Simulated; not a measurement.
# Na8Ag4Sb4, r2SCAN: a self-consistent calculation at fixed positions

Program: an electronic-structure code (development build), plane waves with its own PAW datasets. The cell is a slab in vacuum. It was generated, and needn't be a real material.

## Input

Lengths are in Å, energies in eV and positions fractional. Keys for the starting density, mixing and convergence are left out.

```yaml
crystal:
  lattice:
    - [6.327862, 0.0, 0.0]
    - [1.021785, 6.220792, 0.0]
    - [0.0, 0.0, 27.5732531]
  atoms:
    - { symbol: Na, position: [0.658872, 0.010949, 0.47289779] }
    - { symbol: Na, position: [0.656357, 0.984963, 0.69002119] }
    - { symbol: Na, position: [0.306291, 0.974668, 0.36426289] }
    - { symbol: Na, position: [0.382577, 0.066464, 0.58468] }
    - { symbol: Na, position: [0.92992, 0.633577, 0.35154773] }
    - { symbol: Na, position: [0.984208, 0.685278, 0.58513742] }
    - { symbol: Na, position: [0.047881, 0.289596, 0.4689115] }
    - { symbol: Na, position: [0.992761, 0.279937, 0.68164732] }
    - { symbol: Ag, position: [0.535435, 0.505026, 0.30826976] }
    - { symbol: Ag, position: [0.486773, 0.482942, 0.52880065] }
    - { symbol: Ag, position: [0.451452, 0.524276, 0.42459353] }
    - { symbol: Ag, position: [0.495982, 0.518751, 0.63701606] }
    - { symbol: Sb, position: [0.175792, 0.777179, 0.46791929] }
    - { symbol: Sb, position: [0.162271, 0.763652, 0.69173024] }
    - { symbol: Sb, position: [0.774769, 0.182673, 0.35128375] }
    - { symbol: Sb, position: [0.78135, 0.215705, 0.5747541] }
kpoints:
  mp_grid: { grid: [3, 3, 1], shift: [0.5, 0.0, 0.0] }
magnetization:
  spin_polarized: false
scf:
  occupations: { method: fermi_dirac, width: 0.0805 }
  lower_state_search: "off"
hamiltonian:
  pseudopotentials: { kind: paw }
  xc: r2scan
efield:
  axis: 3
  dipole_correction: true
basis:
  ecutwfc: 500
```

## Result

- Free energy: -68323.3221 eV per cell, -4270.2076 eV per atom (its zero depends on the PAW datasets)
- Energy extrapolated to zero smearing: -68323.2945 eV per cell
- Valence electrons: 208
- k-points at the start of the run: 5
- Spin: not polarised

Electrons near each atom are the smooth valence density's integral over a sphere (radii in Å: Na 1.40, Ag 1.40, Sb 1.40). The spheres may overlap, only waves up to 11 Å⁻¹ are summed, and the values aren't ionic charges.

| Atom | Electrons |
|---|---|
| Na 1 | 8.18 |
| Na 2 | 8.15 |
| Na 3 | 8.18 |
| Na 4 | 8.24 |
| Na 5 | 8.18 |
| Na 6 | 8.19 |
| Na 7 | 8.19 |
| Na 8 | 8.18 |
| Ag 9 | 17.98 |
| Ag 10 | 18.04 |
| Ag 11 | 18.06 |
| Ag 12 | 17.95 |
| Sb 13 | 13.17 |
| Sb 14 | 13.03 |
| Sb 15 | 13.05 |
| Sb 16 | 13.16 |

Long-wave Fourier components of the smooth valence density, as its integral over the cell times exp(-iG·r), in electrons:

| h k l | d, Å | Re | Im |
|---|---|---|---|
| 0 0 1 | 27.573 | -148 | 5.55 |
| 0 0 2 | 13.787 | 27.6 | -4.00 |
| 0 0 3 | 9.191 | 42.3 | -1.31 |
| 0 0 4 | 6.893 | -24.0 | 2.28 |
| 1 0 0 | 6.244 | -36.3 | 2.36 |
| 0 1 0 | 6.221 | -37.1 | 0.48 |
| 1 0 1 | 6.090 | 35.6 | 12.6 |
| 1 0 -1 | 6.090 | 19.0 | -10.3 |
| 0 1 1 | 6.068 | 21.9 | 13.1 |
| 0 1 -1 | 6.068 | 31.3 | -8.24 |
| 1 0 2 | 5.688 | -9.40 | -11.7 |
| 1 0 -2 | 5.688 | -8.42 | -5.64 |
| 0 1 2 | 5.670 | -7.64 | -8.48 |
| 0 1 -2 | 5.670 | -3.70 | -3.15 |

This state isn't known to be the ground state.
